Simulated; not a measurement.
# NdPd2Al3, PBE: a self-consistent calculation at fixed positions

Program: an electronic-structure code (development build), plane waves with its own PAW datasets. The cell is a known structure type with other elements put in, then strained and with its atoms displaced. It was generated, and needn't be a real material.

## Input

Lengths are in Å, energies in eV and positions fractional. Keys for the starting density, mixing and convergence are left out.

```yaml
crystal:
  lattice:
    - [5.429905, -0.009654, 0.021862]
    - [-2.723313, 4.688812, -0.006741]
    - [0.017004, 0.003763, 4.200139]
  atoms:
    - { symbol: Nd, position: [0.996797, 0.003757, 0.994496] }
    - { symbol: Pd, position: [0.289972, 0.642017, 0.004815] }
    - { symbol: Pd, position: [0.683205, 0.332809, 0.012142] }
    - { symbol: Al, position: [0.499275, 0.001781, 0.496679] }
    - { symbol: Al, position: [0.483762, 0.512294, 0.497511] }
    - { symbol: Al, position: [0.013141, 0.480183, 0.506859] }
kpoints:
  mp_grid: { grid: [4, 4, 4], shift: [0.0, 0.0, 0.0] }
magnetization:
  spin_polarized: false
scf:
  occupations: { method: fermi_dirac }
  lower_state_search: "off"
hamiltonian:
  pseudopotentials: { kind: paw }
  xc: pbe
basis:
  ecutwfc: 420
```

## Result

- Free energy: -22892.0708 eV per cell, -3815.3451 eV per atom (its zero depends on the PAW datasets)
- Energy extrapolated to zero smearing: -22891.7615 eV per cell
- Valence electrons: 59
- k-points at the start of the run: 36
- Spin: not polarised

Electrons near each atom are the smooth valence density's integral over a sphere (radii in Å: Nd 1.40, Pd 1.40, Al 1.40). The spheres may overlap, only waves up to 11 Å⁻¹ are summed, and the values aren't ionic charges.

| Atom | Electrons |
|---|---|
| Nd 1 | 11.52 |
| Pd 2 | 17.56 |
| Pd 3 | 17.46 |
| Al 4 | 2.28 |
| Al 5 | 2.29 |
| Al 6 | 2.48 |

Long-wave Fourier components of the smooth valence density, as its integral over the cell times exp(-iG·r), in electrons:

| h k l | d, Å | Re | Im |
|---|---|---|---|
| 1 -1 0 | 4.705 | -9.43 | 0.97 |
| 1 0 0 | 4.690 | -1.45 | -0.94 |
| 0 1 0 | 4.684 | -8.46 | -1.68 |
| 0 0 1 | 4.200 | 33.7 | -1.21 |
| 1 -1 1 | 3.143 | -7.31 | 0.96 |
| 1 0 1 | 3.141 | 0.08 | 0.34 |
| 0 1 1 | 3.130 | -6.57 | -0.29 |
| 0 1 -1 | 3.124 | -5.56 | -2.08 |
| 1 -1 -1 | 3.124 | -6.36 | -1.00 |
| 1 0 -1 | 3.117 | -0.93 | -1.18 |
| 2 -1 0 | 2.715 | 25.7 | 2.19 |
| 1 -2 0 | 2.711 | 26.5 | -1.41 |
| 1 1 0 | 2.703 | 25.5 | 3.35 |
| 2 -2 0 | 2.353 | -0.88 | 0.36 |

This state isn't known to be the ground state.
